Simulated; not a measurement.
# ReF2, r2SCAN: a self-consistent calculation at fixed positions

Program: an electronic-structure code (development build), plane waves with its own PAW datasets. The system is an isolated atom, molecule or cluster in a periodic box.

## Input

Lengths are in Å, energies in eV and positions fractional. Keys for the starting density, mixing and convergence are left out.

```yaml
crystal:
  lattice:
    - [14.426157, 0.0, 0.0]
    - [0.0, 14.426157, 0.0]
    - [0.0, 0.0, 14.426157]
  atoms:
    - { symbol: Re, position: [0.5, 0.5, 0.5], spin: 2 }
    - { symbol: F, position: [0.619472552, 0.5, 0.582881756] }
    - { symbol: F, position: [0.380527448, 0.5, 0.582881756] }
kpoints:
  mp_grid: { grid: [1, 1, 1], shift: [0.0, 0.0, 0.0] }
magnetization:
  spin_polarized: true
scf:
  occupations: { method: gaussian, width: 0.0201 }
hamiltonian:
  pseudopotentials: { kind: paw }
  xc: r2scan
total_charge: 1
basis:
  ecutwfc: 500
```

## Result

- Free energy: -12485.9895 eV per cell, -4161.9965 eV per atom (its zero depends on the PAW datasets)
- Energy extrapolated to zero smearing: -12485.9895 eV per cell
- Valence electrons: 28
- k-points at the start of the run: 1
- Spin: collinear
- Total spin moment of the cell: about 4.0 μB

Electrons near each atom are the smooth valence density's integral over a sphere (radii in Å: Re 1.40, F 0.96). The spheres may overlap, only waves up to 11 Å⁻¹ are summed, and the values aren't ionic charges. The spin moments are the program's own, from other spheres that don't overlap.

| Atom | Electrons | Spin moment, μB |
|---|---|---|
| Re 1 | 12.73 | 2.17 |
| F 2 | 6.54 | 0.01 |
| F 3 | 6.54 | 0.01 |

Long-wave Fourier components of the smooth valence density, as its integral over the cell times exp(-iG·r), in electrons:

| h k l | d, Å | Re | Im |
|---|---|---|---|
| 0 0 1 | 14.426 | -25.6 | 7.13 |
| 0 1 0 | 14.426 | -27.5 | 0.00 |
| 1 0 0 | 14.426 | -23.7 | 0.00 |
| 0 1 1 | 10.201 | 25.1 | -7.03 |
| 0 1 -1 | 10.201 | 25.1 | 7.03 |
| 1 0 1 | 10.201 | 21.9 | -5.17 |
| 1 0 -1 | 10.201 | 21.9 | 5.17 |
| 1 1 0 | 10.201 | 23.2 | 0.00 |
| 1 -1 0 | 10.201 | 23.2 | 0.00 |
| 1 1 1 | 8.329 | -21.4 | 5.10 |
| 1 1 -1 | 8.329 | -21.4 | -5.10 |
| 1 -1 1 | 8.329 | -21.4 | 5.10 |
| 1 -1 -1 | 8.329 | -21.4 | -5.10 |
| 0 0 2 | 7.213 | 19.3 | -11.9 |

This state isn't known to be the ground state.
